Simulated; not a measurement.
# Tl4Au2Sr2, r2SCAN: a self-consistent calculation at fixed positions

Program: an electronic-structure code (development build), plane waves with its own PAW datasets. The cell is a known structure type with other elements put in, then strained and with its atoms displaced. It was generated, and needn't be a real material.

## Input

Lengths are in Å, energies in eV and positions fractional. Keys for the starting density, mixing and convergence are left out.

```yaml
crystal:
  lattice:
    - [4.49015, -0.017685, -0.110594]
    - [2.266725, -5.777324, -0.006538]
    - [0.200427, 0.072182, -8.299054]
  atoms:
    - { symbol: Tl, position: [0.165279, 0.707488, 0.443234] }
    - { symbol: Tl, position: [0.859009, 0.295736, 0.941517] }
    - { symbol: Tl, position: [0.847299, 0.294282, 0.551951] }
    - { symbol: Tl, position: [0.163312, 0.69021, 0.05034] }
    - { symbol: Au, position: [0.280501, 0.436009, 0.753376] }
    - { symbol: Au, position: [0.704392, 0.559182, 0.245641] }
    - { symbol: Sr, position: [0.439461, 0.12588, 0.251268] }
    - { symbol: Sr, position: [0.570163, 0.869992, 0.744056] }
kpoints:
  mp_grid: { grid: [4, 3, 2], shift: [0.5, 0.0, 0.5] }
magnetization:
  spin_polarized: false
scf:
  occupations: { method: methfessel_paxton, width: 0.0929 }
  lower_state_search: "off"
hamiltonian:
  pseudopotentials: { kind: paw }
  xc: r2scan
basis:
  ecutwfc: 500
```

## Result

- Free energy: -79275.0922 eV per cell, -9909.3865 eV per atom (its zero depends on the PAW datasets)
- Energy extrapolated to zero smearing: -79275.0927 eV per cell
- Valence electrons: 110
- k-points at the start of the run: 12
- Spin: not polarised

Electrons near each atom are the smooth valence density's integral over a sphere (radii in Å: Tl 1.40, Au 1.40, Sr 1.40). The spheres may overlap, only waves up to 11 Å⁻¹ are summed, and the values aren't ionic charges.

| Atom | Electrons |
|---|---|
| Tl 1 | 11.38 |
| Tl 2 | 11.38 |
| Tl 3 | 11.36 |
| Tl 4 | 11.38 |
| Au 5 | 17.94 |
| Au 6 | 17.94 |
| Sr 7 | 7.99 |
| Sr 8 | 7.99 |

Long-wave Fourier components of the smooth valence density, as its integral over the cell times exp(-iG·r), in electrons:

| h k l | d, Å | Re | Im |
|---|---|---|---|
| 0 0 1 | 8.291 | 0.46 | 0.23 |
| 0 1 0 | 5.768 | -32.9 | -0.60 |
| 0 1 -1 | 4.774 | -16.5 | -0.37 |
| 0 1 1 | 4.696 | 12.5 | 0.05 |
| 1 1 0 | 4.193 | 7.08 | -0.89 |
| 1 0 0 | 4.169 | 2.16 | -1.11 |
| 0 0 2 | 4.145 | -13.4 | 0.60 |
| 1 0 1 | 3.805 | 13.6 | 1.56 |
| 1 1 1 | 3.802 | -15.3 | -1.65 |
| 1 1 -1 | 3.684 | 13.0 | 2.39 |
| 1 0 -1 | 3.650 | -12.3 | -2.49 |
| 0 1 -2 | 3.394 | 8.92 | 0.20 |
| 0 1 2 | 3.339 | 10.2 | 0.43 |
| 1 0 2 | 3.019 | 27.8 | 0.26 |

This state isn't known to be the ground state.
